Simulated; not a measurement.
# Bi2YIO4, r2SCAN: a self-consistent calculation at fixed positions

Program: an electronic-structure code (development build), plane waves with its own PAW datasets. The cell matches entry 1526549 of the Crystallography Open Database, at 1.020 times its volume per atom.

## Input

Lengths are in Å, energies in eV and positions fractional. Keys for the starting density, mixing and convergence are left out.

```yaml
crystal:
  lattice:
    - [3.92416393, 0.0, 0.0]
    - [0.0, 3.92416393, 0.0]
    - [0.0, 0.0, 9.61685452]
  atoms:
    - { symbol: Bi, position: [0.5, 0.5, 0.7414] }
    - { symbol: Bi, position: [0.5, 0.5, 0.2586] }
    - { symbol: "Y", position: [0.0, 0.0, 0.0] }
    - { symbol: I, position: [0.0, 0.0, 0.5] }
    - { symbol: O, position: [0.5, 0.0, 0.858] }
    - { symbol: O, position: [0.0, 0.5, 0.858] }
    - { symbol: O, position: [0.5, 0.0, 0.142] }
    - { symbol: O, position: [0.0, 0.5, 0.142] }
kpoints:
  mp_grid: { grid: [5, 5, 2], shift: [0.5, 0.5, 0.5] }
magnetization:
  spin_polarized: false
scf:
  occupations: { method: fermi_dirac }
  lower_state_search: "off"
hamiltonian:
  pseudopotentials: { kind: paw }
  xc: r2scan
basis:
  ecutwfc: 500
```

## Result

- Free energy: -38490.5325 eV per cell, -4811.3166 eV per atom (its zero depends on the PAW datasets)
- Energy extrapolated to zero smearing: -38490.5325 eV per cell
- Valence electrons: 82
- k-points at the start of the run: 6
- Spin: not polarised

Electrons near each atom are the smooth valence density's integral over a sphere (radii in Å: Bi 1.40, Y 1.40, I 1.40, O 0.95). The spheres may overlap, only waves up to 11 Å⁻¹ are summed, and the values aren't ionic charges.

| Atom | Electrons |
|---|---|
| Bi 1 | 12.66 |
| Bi 2 | 12.66 |
| Y 3 | 8.84 |
| I 4 | 15.15 |
| O 5 | 5.72 |
| O 6 | 5.72 |
| O 7 | 5.72 |
| O 8 | 5.72 |

Long-wave Fourier components of the smooth valence density, as the integral over the cell of the density times exp(-iG·r), in electrons:

| h k l | d, Å | Re | Im |
|---|---|---|---|
| 0 0 1 | 9.617 | 7.20 | 0.00 |
| 0 0 2 | 4.808 | -5.37 | 0.00 |
| 0 1 0 | 3.924 | -0.52 | 0.00 |
| 1 0 0 | 3.924 | -0.52 | 0.00 |
| 0 1 1 | 3.633 | -4.24 | 0.00 |
| 0 1 -1 | 3.633 | -4.24 | 0.00 |
| 1 0 1 | 3.633 | -4.24 | 0.00 |
| 1 0 -1 | 3.633 | -4.24 | 0.00 |
| 0 0 3 | 3.206 | -19.2 | 0.00 |
| 0 1 2 | 3.040 | 31.4 | 0.00 |
| 0 1 -2 | 3.040 | 31.4 | 0.00 |
| 1 0 2 | 3.040 | 31.4 | 0.00 |
| 1 0 -2 | 3.040 | 31.4 | 0.00 |
| 1 1 0 | 2.775 | 11.3 | 0.00 |

This state isn't known to be the ground state.
